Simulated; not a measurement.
# S4H10Si2, r2SCAN: a self-consistent calculation at fixed positions

Program: an electronic-structure code (development build), plane waves with its own PAW datasets. The cell is a known structure type with other elements put in, then strained and with its atoms displaced. It was generated, and needn't be a real material.

## Input

Lengths are in Å, energies in eV and positions fractional. Keys for the starting density, mixing and convergence are left out.

```yaml
crystal:
  lattice:
    - [-0.039945, 5.731527, 0.054716]
    - [5.784193, -0.039945, -0.01871]
    - [2.889498, 2.794983, -5.185539]
  atoms:
    - { symbol: S, position: [0.889387, 0.351254, 0.006335] }
    - { symbol: S, position: [0.3413, 0.117728, 0.044091] }
    - { symbol: S, position: [0.14115, 0.627523, 0.994348] }
    - { symbol: S, position: [0.608558, 0.893311, 0.999693] }
    - { symbol: H, position: [0.015534, 0.988094, 0.99841] }
    - { symbol: H, position: [0.521517, 0.505364, 0.012107] }
    - { symbol: H, position: [0.825859, 0.260517, 0.718376] }
    - { symbol: H, position: [0.306799, 0.521374, 0.682039] }
    - { symbol: H, position: [0.473293, 0.013441, 0.68757] }
    - { symbol: H, position: [0.988685, 0.770575, 0.725399] }
    - { symbol: H, position: [0.640542, 0.479014, 0.307974] }
    - { symbol: H, position: [0.200794, 0.752622, 0.259238] }
    - { symbol: H, position: [0.039281, 0.236643, 0.222092] }
    - { symbol: H, position: [0.475093, 0.031684, 0.326691] }
    - { symbol: Si, position: [0.256996, 0.235331, 0.479705] }
    - { symbol: Si, position: [0.727563, 0.732178, 0.513945] }
kpoints:
  mp_grid: { grid: [4, 4, 4], shift: [0.0, 0.0, 0.0] }
magnetization:
  spin_polarized: false
scf:
  occupations: { method: fermi_dirac }
  lower_state_search: "off"
hamiltonian:
  pseudopotentials: { kind: paw }
  xc: r2scan
basis:
  ecutwfc: 500
```

## Result

- Free energy: -5040.7913 eV per cell, -315.0495 eV per atom (its zero depends on the PAW datasets)
- Energy extrapolated to zero smearing: -5040.6998 eV per cell
- Valence electrons: 42
- k-points at the start of the run: 36
- Spin: not polarised

Electrons near each atom are the smooth valence density's integral over a sphere (radii in Å: S 1.32, H 0.66, Si 1.40). The spheres may overlap, only waves up to 11 Å⁻¹ are summed, and the values aren't ionic charges.

| Atom | Electrons |
|---|---|
| S 1 | 5.26 |
| S 2 | 5.36 |
| S 3 | 5.25 |
| S 4 | 5.31 |
| H 5 | 0.48 |
| H 6 | 0.49 |
| H 7 | 0.50 |
| H 8 | 0.50 |
| H 9 | 0.51 |
| H 10 | 0.51 |
| H 11 | 0.51 |
| H 12 | 0.51 |
| H 13 | 0.55 |
| H 14 | 0.54 |
| Si 15 | 2.65 |
| Si 16 | 2.51 |

Long-wave Fourier components of the smooth valence density, as its integral over the cell times exp(-iG·r), in electrons:

| h k l | d, Å | Re | Im |
|---|---|---|---|
| 0 0 1 | 5.203 | 12.7 | -1.32 |
| 0 1 1 | 5.069 | -1.00 | -1.23 |
| 1 0 0 | 5.061 | -0.36 | -2.12 |
| 0 1 0 | 5.042 | 1.11 | -0.78 |
| 1 0 1 | 4.979 | 0.18 | -0.17 |
| 1 -1 0 | 4.099 | -4.33 | 0.38 |
| 1 1 1 | 4.043 | -3.85 | 0.12 |
| 1 -1 -1 | 3.249 | -4.86 | 1.78 |
| 1 1 0 | 3.207 | -5.23 | -1.12 |
| 1 -1 1 | 3.192 | -7.11 | 0.73 |
| 1 1 2 | 3.178 | -6.35 | 0.12 |
| 1 0 -1 | 2.993 | 2.05 | -1.37 |
| 0 1 2 | 2.983 | -0.60 | -0.69 |
| 0 1 -1 | 2.966 | 1.49 | 0.21 |

This state isn't known to be the ground state.
